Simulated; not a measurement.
# Bi2O4ErBr, r2SCAN: a self-consistent calculation at fixed positions

Program: an electronic-structure code (development build), plane waves with its own PAW datasets. The cell is a known structure type with other elements put in, at an estimated volume. It was generated, and needn't be a real material.

## Input

Lengths are in Å, energies in eV and positions fractional. Keys for the starting density, mixing and convergence are left out.

```yaml
crystal:
  lattice:
    - [3.84015, 0.0, 0.0]
    - [0.0, 3.84015, 0.0]
    - [0.0, 0.0, 9.082261]
  atoms:
    - { symbol: Bi, position: [0.5, 0.5, 0.7284] }
    - { symbol: Bi, position: [0.5, 0.5, 0.2716] }
    - { symbol: O, position: [0.5, 0.0, 0.847] }
    - { symbol: O, position: [0.0, 0.5, 0.847] }
    - { symbol: O, position: [0.5, 0.0, 0.153] }
    - { symbol: O, position: [0.0, 0.5, 0.153] }
    - { symbol: Er, position: [0.0, 0.0, 0.0] }
    - { symbol: Br, position: [0.0, 0.0, 0.5] }
kpoints:
  mp_grid: { grid: [5, 5, 2], shift: [0.0, 0.0, 0.0] }
magnetization:
  spin_polarized: false
scf:
  occupations: { method: fermi_dirac }
  lower_state_search: standard
hamiltonian:
  pseudopotentials: { kind: paw }
  xc: r2scan
basis:
  ecutwfc: 500
```

## Result

- Free energy: -41991.7623 eV per cell, -5248.9703 eV per atom (its zero depends on the PAW datasets)
- Energy extrapolated to zero smearing: -41991.5771 eV per cell
- Valence electrons: 83
- k-points at the start of the run: 26 (the crystal's symmetry wasn't imposed)
- Spin: not polarised

Electrons near each atom are the smooth valence density's integral over a sphere (radii in Å: Bi 1.40, O 0.95, Er 1.40, Br 1.40). The spheres may overlap, only waves up to 11 Å⁻¹ are summed, and the values aren't ionic charges.

| Atom | Electrons |
|---|---|
| Bi 1 | 12.77 |
| Bi 2 | 12.77 |
| O 3 | 5.75 |
| O 4 | 5.75 |
| O 5 | 5.75 |
| O 6 | 5.75 |
| Er 7 | 19.96 |
| Br 8 | 6.12 |

Long-wave Fourier components of the smooth valence density, as its integral over the cell times exp(-iG·r), in electrons:

| h k l | d, Å | Re | Im |
|---|---|---|---|
| 0 0 1 | 9.082 | 24.0 | 0.00 |
| 0 0 2 | 4.541 | -5.67 | 0.00 |
| 0 1 0 | 3.840 | 1.39 | 0.00 |
| 1 0 0 | 3.840 | 1.38 | 0.00 |
| 0 1 1 | 3.537 | 14.8 | 0.00 |
| 0 1 -1 | 3.537 | 14.8 | 0.00 |
| 1 0 1 | 3.537 | 14.8 | 0.00 |
| 1 0 -1 | 3.537 | 14.8 | 0.00 |
| 0 0 3 | 3.027 | 0.29 | 0.00 |
| 0 1 2 | 2.932 | 31.8 | 0.00 |
| 0 1 -2 | 2.932 | 31.8 | 0.00 |
| 1 0 2 | 2.932 | 31.8 | 0.00 |
| 1 0 -2 | 2.932 | 31.8 | 0.00 |
| 1 1 0 | 2.715 | 12.9 | 0.00 |

This state isn't known to be the ground state.
